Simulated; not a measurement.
# As4Mn4, r2SCAN: a self-consistent calculation at fixed positions

Program: an electronic-structure code (development build), plane waves with its own PAW datasets. The cell is a known structure type with other elements put in, then strained and with its atoms displaced. It was generated, and needn't be a real material.

## Input

Lengths are in Å, energies in eV and positions fractional. Keys for the starting density, mixing and convergence are left out.

```yaml
crystal:
  lattice:
    - [1.92668, 3.212311, 0.055223]
    - [-1.818578, 3.149898, 0.019069]
    - [0.121834, 0.144542, 12.543516]
  atoms:
    - { symbol: As, position: [0.010449, 0.985815, 0.003423] }
    - { symbol: As, position: [0.003769, 0.995452, 0.499236] }
    - { symbol: As, position: [0.316976, 0.327457, 0.750357] }
    - { symbol: As, position: [0.655674, 0.67824, 0.249589] }
    - { symbol: Mn, position: [0.328842, 0.325024, 0.129411] }
    - { symbol: Mn, position: [0.666824, 0.665237, 0.62158] }
    - { symbol: Mn, position: [0.329602, 0.332646, 0.374884] }
    - { symbol: Mn, position: [0.657591, 0.67407, 0.87272] }
kpoints:
  mp_grid: { grid: [6, 6, 2], shift: [0.0, 0.5, 0.5] }
magnetization:
  spin_polarized: false
scf:
  occupations: { method: fermi_dirac }
  lower_state_search: "off"
hamiltonian:
  pseudopotentials: { kind: paw }
  xc: r2scan
basis:
  ecutwfc: 500
```

## Result

- Free energy: -35067.5335 eV per cell, -4383.4417 eV per atom (its zero depends on the PAW datasets)
- Energy extrapolated to zero smearing: -35067.2221 eV per cell
- Valence electrons: 120
- k-points at the start of the run: 36
- Spin: not polarised

Electrons near each atom are the smooth valence density's integral over a sphere (radii in Å: As 1.40, Mn 1.40). The spheres may overlap, only waves up to 11 Å⁻¹ are summed, and the values aren't ionic charges.

| Atom | Electrons |
|---|---|
| As 1 | 14.01 |
| As 2 | 14.07 |
| As 3 | 14.02 |
| As 4 | 14.05 |
| Mn 5 | 14.23 |
| Mn 6 | 14.19 |
| Mn 7 | 14.21 |
| Mn 8 | 14.18 |

Long-wave Fourier components of the smooth valence density, as its integral over the cell times exp(-iG·r), in electrons:

| h k l | d, Å | Re | Im |
|---|---|---|---|
| 0 0 1 | 12.539 | -0.58 | -0.75 |
| 0 0 2 | 6.270 | -0.62 | -0.43 |
| 0 0 3 | 4.180 | -1.81 | -0.02 |
| 1 0 0 | 3.274 | -10.9 | -2.44 |
| 1 0 1 | 3.190 | -8.44 | -0.03 |
| 0 1 0 | 3.180 | -9.15 | 1.30 |
| 1 1 0 | 3.179 | -13.1 | -1.21 |
| 1 0 -1 | 3.146 | 8.08 | -1.45 |
| 0 0 4 | 3.135 | -1.19 | -1.08 |
| 1 1 1 | 3.099 | 8.64 | -0.44 |
| 0 1 -1 | 3.086 | 8.92 | 1.18 |
| 0 1 1 | 3.079 | -7.24 | 0.02 |
| 1 1 -1 | 3.065 | -8.81 | 0.49 |
| 1 0 2 | 2.936 | 29.9 | -0.31 |

This state isn't known to be the ground state.
